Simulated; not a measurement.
# OC2NH5, r2SCAN: a self-consistent calculation at fixed positions

Program: an electronic-structure code (development build), plane waves with its own PAW datasets. The system is an isolated atom, molecule or cluster in a periodic box.

## Input

Lengths are in Å, energies in eV and positions fractional. Keys for the starting density, mixing and convergence are left out.

```yaml
crystal:
  lattice:
    - [9.707715, 0.0, 0.0]
    - [0.0, 11.478857, 0.0]
    - [0.0, 0.0, 10.07354]
  atoms:
    - { symbol: O, position: [0.453185205, 0.400926119, 0.451509844] }
    - { symbol: C, position: [0.420702255, 0.502731884, 0.530685588] }
    - { symbol: "N", position: [0.589464339, 0.397767076, 0.440679784] }
    - { symbol: C, position: [0.401901566, 0.604035755, 0.46993053] }
    - { symbol: H, position: [0.408865984, 0.487700356, 0.634008754] }
    - { symbol: H, position: [0.618578301, 0.321184197, 0.404733947] }
    - { symbol: H, position: [0.620216784, 0.456792511, 0.365991246] }
    - { symbol: H, position: [0.379783216, 0.678815803, 0.53245333] }
    - { symbol: H, position: [0.412901796, 0.611641906, 0.370039142] }
kpoints:
  mp_grid: { grid: [1, 1, 1], shift: [0.0, 0.0, 0.0] }
magnetization:
  spin_polarized: false
scf:
  occupations: { method: gaussian, width: 0.0367 }
  lower_state_search: "off"
hamiltonian:
  pseudopotentials: { kind: paw }
  xc: r2scan
basis:
  ecutwfc: 500
```

## Result

- Free energy: -1533.2196 eV per cell, -170.3577 eV per atom (its zero depends on the PAW datasets)
- Energy extrapolated to zero smearing: -1533.2196 eV per cell
- Valence electrons: 24
- k-points at the start of the run: 1
- Spin: not polarised

Electrons near each atom are the smooth valence density's integral over a sphere (radii in Å: O 0.95, C 1.06, N 1.02, H 0.66). The spheres may overlap, only waves up to 11 Å⁻¹ are summed, and the values aren't ionic charges.

| Atom | Electrons |
|---|---|
| O 1 | 6.06 |
| C 2 | 4.70 |
| N 3 | 5.70 |
| C 4 | 4.69 |
| H 5 | 0.91 |
| H 6 | 1.02 |
| H 7 | 0.92 |
| H 8 | 0.87 |
| H 9 | 0.96 |

Long-wave Fourier components of the smooth valence density, as its integral over the cell times exp(-iG·r), in electrons:

| h k l | d, Å | Re | Im |
|---|---|---|---|
| 0 1 0 | 11.479 | -19.1 | -3.70 |
| 0 0 1 | 10.073 | -21.3 | -4.45 |
| 1 0 0 | 9.708 | -19.7 | -3.52 |
| 0 1 1 | 7.571 | 15.0 | 6.44 |
| 0 1 -1 | 7.571 | 18.8 | 0.05 |
| 1 1 0 | 7.412 | 19.0 | 6.46 |
| 1 -1 0 | 7.412 | 12.4 | -0.45 |
| 1 0 1 | 6.990 | 18.6 | 7.04 |
| 1 0 -1 | 6.990 | 16.4 | -0.34 |
| 1 1 1 | 5.970 | -16.2 | -9.49 |
| 1 1 -1 | 5.970 | -17.5 | -2.31 |
| 1 -1 1 | 5.970 | -13.6 | -1.48 |
| 1 -1 -1 | 5.970 | -8.54 | 1.95 |
| 0 2 0 | 5.739 | 8.01 | 5.83 |

This state isn't known to be the ground state.
